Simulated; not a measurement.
# Co3S2Sn2, LDA with spin-orbit coupling: a self-consistent calculation at fixed positions

Program: an electronic-structure code (development build), plane waves with its own PAW datasets. The cell is strained, with displaced atoms. It was generated, and needn't be a real material.

## Input

Lengths are in Å, energies in eV and positions fractional. Keys for the starting density, mixing and convergence are left out.

```yaml
crystal:
  lattice:
    - [2.724178, 4.620398, 0.116218]
    - [-2.616856, 4.558435, 0.031845]
    - [0.03314, -2.989786, 4.273586]
  atoms:
    - { symbol: Co, position: [0.971452, 0.994652, 0.465405], spin: 3, spin_axis: [0.50777, 0.86122, 0.02166] }
    - { symbol: Co, position: [0.526111, 0.9359, 0.528341], spin: 3, spin_axis: [0.50777, 0.86122, 0.02166] }
    - { symbol: Co, position: [0.050299, 0.539463, 0.571858], spin: 3, spin_axis: [0.50777, 0.86122, 0.02166] }
    - { symbol: S, position: [0.229647, 0.284423, 0.879332] }
    - { symbol: S, position: [0.703489, 0.686572, 0.133425] }
    - { symbol: Sn, position: [0.504025, 0.460261, 0.446468] }
    - { symbol: Sn, position: [0.985031, 0.030837, 0.017638] }
kpoints:
  mp_grid: { grid: [4, 4, 4], shift: [0.5, 0.5, 0.0] }
magnetization:
  noncollinear: true
  spin_orbit: true
scf:
  occupations: { method: gaussian, width: 0.0282 }
hamiltonian:
  pseudopotentials: { kind: paw_fr }
  xc: lda
basis:
  ecutwfc: 420
```

## Result

- Free energy: -28692.8986 eV per cell, -4098.9855 eV per atom (its zero depends on the PAW datasets)
- Energy extrapolated to zero smearing: -28692.8980 eV per cell
- Valence electrons: 91
- k-points at the start of the run: 64
- Spin: spinor wavefunctions
- Total spin moment of the cell: about (-0.3, 0.5, 0.8) μB

Electrons near each atom are the smooth valence density's integral over a sphere (radii in Å: Co 1.39, S 1.32, Sn 1.40). The spheres may overlap, only waves up to 11 Å⁻¹ are summed, and the values aren't ionic charges. The spin moments are the program's own, under a smooth weight round each atom that overlaps its neighbours', so an atom can show some of a neighbour's spin and they needn't add up to the total.

| Atom | Electrons | Spin moment (x, y, z), μB |
|---|---|---|
| Co 1 | 17.22 | -0.11, 0.17, 0.24 |
| Co 2 | 17.05 | -0.11, 0.14, 0.23 |
| Co 3 | 17.09 | -0.10, 0.17, 0.29 |
| S 4 | 5.57 | -0.01, 0.01, 0.02 |
| S 5 | 5.46 | -0.01, 0.01, 0.02 |
| Sn 6 | 12.48 | 0.00, 0.00, -0.01 |
| Sn 7 | 12.40 | 0.00, 0.00, -0.01 |

Long-wave Fourier components of the smooth valence density, as its integral over the cell times exp(-iG·r), in electrons:

| h k l | d, Å | Re | Im |
|---|---|---|---|
| 1 0 0 | 4.447 | 13.2 | 1.59 |
| 0 0 1 | 4.320 | -35.6 | 1.01 |
| 0 1 0 | 4.295 | 11.5 | 5.06 |
| 1 1 -1 | 4.281 | 10.5 | 4.64 |
| 1 1 0 | 3.801 | 1.15 | 6.43 |
| 0 1 -1 | 3.753 | 1.33 | -4.67 |
| 1 0 -1 | 3.708 | -0.58 | -3.89 |
| 1 0 1 | 2.716 | 8.90 | 2.25 |
| 2 1 -1 | 2.679 | 5.48 | -8.12 |
| 1 -1 0 | 2.669 | 7.88 | 9.54 |
| 0 1 1 | 2.629 | 0.85 | -11.2 |
| 1 2 -1 | 2.628 | 2.98 | 13.8 |
| 1 1 -2 | 2.607 | 5.65 | -14.7 |
| 2 1 0 | 2.323 | 15.2 | 12.6 |

This state isn't known to be the ground state.
